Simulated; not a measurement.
# YTaSr2O6, a composed functional: a self-consistent calculation at fixed positions

Program: an electronic-structure code (development build), plane waves with its own PAW datasets. The cell is a known structure type with other elements put in, at an estimated volume. It was generated, and needn't be a real material.

## Input

Lengths are in Å, energies in eV and positions fractional. Keys for the starting density, mixing and convergence are left out.

```yaml
crystal:
  lattice:
    - [0.0, 4.079747, 4.079747]
    - [4.079747, 0.0, 4.079747]
    - [4.079747, 4.079747, 0.0]
  atoms:
    - { symbol: "Y", position: [0.0, 0.0, 0.0] }
    - { symbol: Ta, position: [0.5, 0.5, 0.5] }
    - { symbol: Sr, position: [0.25, 0.25, 0.25] }
    - { symbol: Sr, position: [0.75, 0.75, 0.75] }
    - { symbol: O, position: [0.74, 0.26, 0.26] }
    - { symbol: O, position: [0.26, 0.74, 0.26] }
    - { symbol: O, position: [0.26, 0.74, 0.74] }
    - { symbol: O, position: [0.74, 0.26, 0.74] }
    - { symbol: O, position: [0.26, 0.26, 0.74] }
    - { symbol: O, position: [0.74, 0.74, 0.26] }
kpoints:
  mp_grid: { grid: [2, 2, 2], shift: [0, 0, 0] }
magnetization:
  spin_polarized: false
scf:
  occupations: { method: cold, width: 0.048 }
hamiltonian:
  pseudopotentials: { kind: paw }
  xc:
    exchange: pbe
    correlation: pbe
    exx: { coeff: 0.239, omega: 0.17 }
basis:
  ecutwfc: 420
```

## Result

The hybrid ran on the mesh above. Its free energy and density were then corrected to a 4×4×4 mesh, by adding the change that a PBE run showed between the two meshes.

- Free energy: -24297.0682 eV per cell, -2429.7068 eV per atom (its zero depends on the PAW datasets)
- Valence electrons: 80
- k-points at the start of the run: 3
- Spin: not polarised

Electrons near each atom are the smooth valence density's integral over a sphere (radii in Å: Y 1.40, Ta 1.40, Sr 1.40, O 0.95). The spheres may overlap, only waves up to 11 Å⁻¹ are summed, and the values aren't ionic charges.

| Atom | Electrons |
|---|---|
| Y 1 | 9.57 |
| Ta 2 | 12.15 |
| Sr 3 | 7.96 |
| Sr 4 | 7.96 |
| O 5 | 5.82 |
| O 6 | 5.82 |
| O 7 | 5.82 |
| O 8 | 5.82 |
| O 9 | 5.82 |
| O 10 | 5.82 |

Long-wave Fourier components of the smooth valence density, as the integral over the cell of the density times exp(-iG·r), in electrons:

| h k l | d, Å | Re | Im |
|---|---|---|---|
| 0 0 1 | 4.711 | -3.57 | 0.00 |
| 0 1 0 | 4.711 | -3.57 | 0.00 |
| 1 0 0 | 4.711 | -3.57 | 0.00 |
| 1 1 1 | 4.711 | -3.57 | 0.00 |
| 0 1 1 | 4.080 | 13.8 | 0.00 |
| 1 0 1 | 4.080 | 13.8 | 0.00 |
| 1 1 0 | 4.080 | 13.8 | 0.00 |
| 0 1 -1 | 2.885 | 11.2 | 0.00 |
| 1 0 -1 | 2.885 | 11.2 | 0.00 |
| 1 1 2 | 2.885 | 11.2 | 0.00 |
| 1 2 1 | 2.885 | 11.2 | 0.00 |
| 1 -1 0 | 2.885 | 11.2 | 0.00 |
| 2 1 1 | 2.885 | 11.2 | 0.00 |
| 1 1 -1 | 2.460 | -0.31 | 0.00 |

This state isn't known to be the ground state.
